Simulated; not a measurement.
# Pd3LuSn, PBE: a self-consistent calculation at fixed positions

Program: an electronic-structure code (development build), plane waves with its own PAW datasets. The cell is a known structure type with other elements put in, then strained and with its atoms displaced. It was generated, and needn't be a real material.

## Input

Lengths are in Å, energies in eV and positions fractional. Keys for the starting density, mixing and convergence are left out.

```yaml
crystal:
  lattice:
    - [4.535509, -0.148807, 0.162238]
    - [-0.148807, 4.350104, -0.138719]
    - [0.162238, -0.138719, 4.396602]
  atoms:
    - { symbol: Pd, position: [0.983203, 0.501874, 0.499145] }
    - { symbol: Pd, position: [0.440435, 0.9949, 0.491694] }
    - { symbol: Pd, position: [0.526702, 0.478769, 0.988348] }
    - { symbol: Lu, position: [0.99987, 0.958478, 0.004302] }
    - { symbol: Sn, position: [0.451484, 0.517989, 0.505909] }
kpoints:
  mp_grid: { grid: [4, 4, 4], shift: [0.5, 0.5, 0.0] }
magnetization:
  spin_polarized: false
scf:
  occupations: { method: fermi_dirac }
  lower_state_search: "off"
hamiltonian:
  pseudopotentials: { kind: paw }
  xc: pbe
basis:
  ecutwfc: 420
```

## Result

- Free energy: -41670.8188 eV per cell, -8334.1638 eV per atom (its zero depends on the PAW datasets)
- Energy extrapolated to zero smearing: -41670.7797 eV per cell
- Valence electrons: 93
- k-points at the start of the run: 32
- Spin: not polarised

Electrons near each atom are the smooth valence density's integral over a sphere (radii in Å: Pd 1.40, Lu 1.40, Sn 1.40). The spheres may overlap, only waves up to 11 Å⁻¹ are summed, and the values aren't ionic charges.

| Atom | Electrons |
|---|---|
| Pd 1 | 17.87 |
| Pd 2 | 18.03 |
| Pd 3 | 17.86 |
| Lu 4 | 22.76 |
| Sn 5 | 14.27 |

Long-wave Fourier components of the smooth valence density, as its integral over the cell times exp(-iG·r), in electrons:

| h k l | d, Å | Re | Im |
|---|---|---|---|
| 1 0 0 | 4.519 | -3.20 | -4.60 |
| 0 0 1 | 4.382 | -4.73 | 0.09 |
| 0 1 0 | 4.337 | -5.17 | 5.17 |
| 1 0 1 | 3.261 | 12.9 | 6.81 |
| 1 -1 0 | 3.234 | 13.0 | -10.3 |
| 0 1 -1 | 3.179 | 13.3 | 3.67 |
| 1 0 -1 | 3.042 | 13.0 | 8.67 |
| 1 1 0 | 3.034 | 13.9 | -0.14 |
| 0 1 1 | 2.994 | 13.3 | -0.72 |
| 1 -1 1 | 2.728 | 39.6 | -4.36 |
| 1 1 1 | 2.500 | 36.5 | 8.17 |
| 1 -1 -1 | 2.492 | 36.9 | -6.19 |
| 1 1 -1 | 2.489 | 36.6 | 5.96 |
| 2 0 0 | 2.260 | 42.3 | 8.40 |

This state isn't known to be the ground state.
